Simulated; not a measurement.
# Cu2Ni2S4, r2SCAN: a self-consistent calculation at fixed positions

Program: an electronic-structure code (development build), plane waves with its own PAW datasets. The cell is a known structure type with other elements put in, then strained and with its atoms displaced. It was generated, and needn't be a real material.

## Input

Lengths are in Å, energies in eV and positions fractional. Keys for the starting density, mixing and convergence are left out.

```yaml
crystal:
  lattice:
    - [0.005121, 5.093509, -0.10287]
    - [4.80657, 0.005121, 0.133147]
    - [2.274986, 2.650418, -5.218]
  atoms:
    - { symbol: Cu, position: [0.005682, 0.983056, 0.001824] }
    - { symbol: Cu, position: [0.768134, 0.261215, 0.483869] }
    - { symbol: Ni, position: [0.492193, 0.511895, 0.981781] }
    - { symbol: Ni, position: [0.237517, 0.740282, 0.490787] }
    - { symbol: S, position: [0.378093, 0.400658, 0.7447] }
    - { symbol: S, position: [0.594963, 0.129114, 0.239206] }
    - { symbol: S, position: [0.862252, 0.870819, 0.751532] }
    - { symbol: S, position: [0.143057, 0.618039, 0.252532] }
kpoints:
  mp_grid: { grid: [4, 4, 4], shift: [0.0, 0.5, 0.5] }
magnetization:
  spin_polarized: true
scf:
  occupations: { method: fermi_dirac }
hamiltonian:
  pseudopotentials: { kind: paw }
  xc: r2scan
basis:
  ecutwfc: 500
```

## Result

- Free energy: -28578.7818 eV per cell, -3572.3477 eV per atom (its zero depends on the PAW datasets)
- Energy extrapolated to zero smearing: -28578.6815 eV per cell
- Valence electrons: 98
- k-points at the start of the run: 32
- Spin: collinear
- Total spin moment of the cell: about 0.1 μB

Electrons near each atom are the smooth valence density's integral over a sphere (radii in Å: Cu 1.40, Ni 1.38, S 1.32). The spheres may overlap, only waves up to 11 Å⁻¹ are summed, and the values aren't ionic charges. The spin moments are the program's own, from other spheres that don't overlap.

| Atom | Electrons | Spin moment, μB |
|---|---|---|
| Cu 1 | 18.86 | 0.00 |
| Cu 2 | 18.94 | 0.00 |
| Ni 3 | 18.38 | -0.36 |
| Ni 4 | 18.25 | 0.44 |
| S 5 | 5.66 | 0.00 |
| S 6 | 5.50 | 0.01 |
| S 7 | 5.63 | 0.01 |
| S 8 | 5.89 | 0.00 |

Long-wave Fourier components of the smooth valence density, as its integral over the cell times exp(-iG·r), in electrons:

| h k l | d, Å | Re | Im |
|---|---|---|---|
| 0 0 1 | 5.224 | 0.14 | -1.01 |
| 1 0 1 | 4.649 | -2.55 | -3.59 |
| 1 0 0 | 4.507 | 2.96 | -1.05 |
| 0 1 0 | 4.453 | -1.88 | 2.32 |
| 0 1 1 | 4.278 | 1.87 | 1.60 |
| 1 1 1 | 3.499 | 0.20 | 1.28 |
| 1 -1 0 | 3.487 | -0.17 | 0.47 |
| 1 -1 1 | 2.992 | 54.6 | 13.0 |
| 1 0 2 | 2.929 | 3.59 | -2.48 |
| 1 1 0 | 2.923 | 55.0 | 9.72 |
| 0 1 -1 | 2.893 | 4.29 | 5.07 |
| 1 1 2 | 2.892 | 54.9 | -2.56 |
| 1 0 -1 | 2.823 | -1.68 | -0.25 |
| 1 -1 -1 | 2.816 | 54.7 | -13.4 |

This state isn't known to be the ground state.
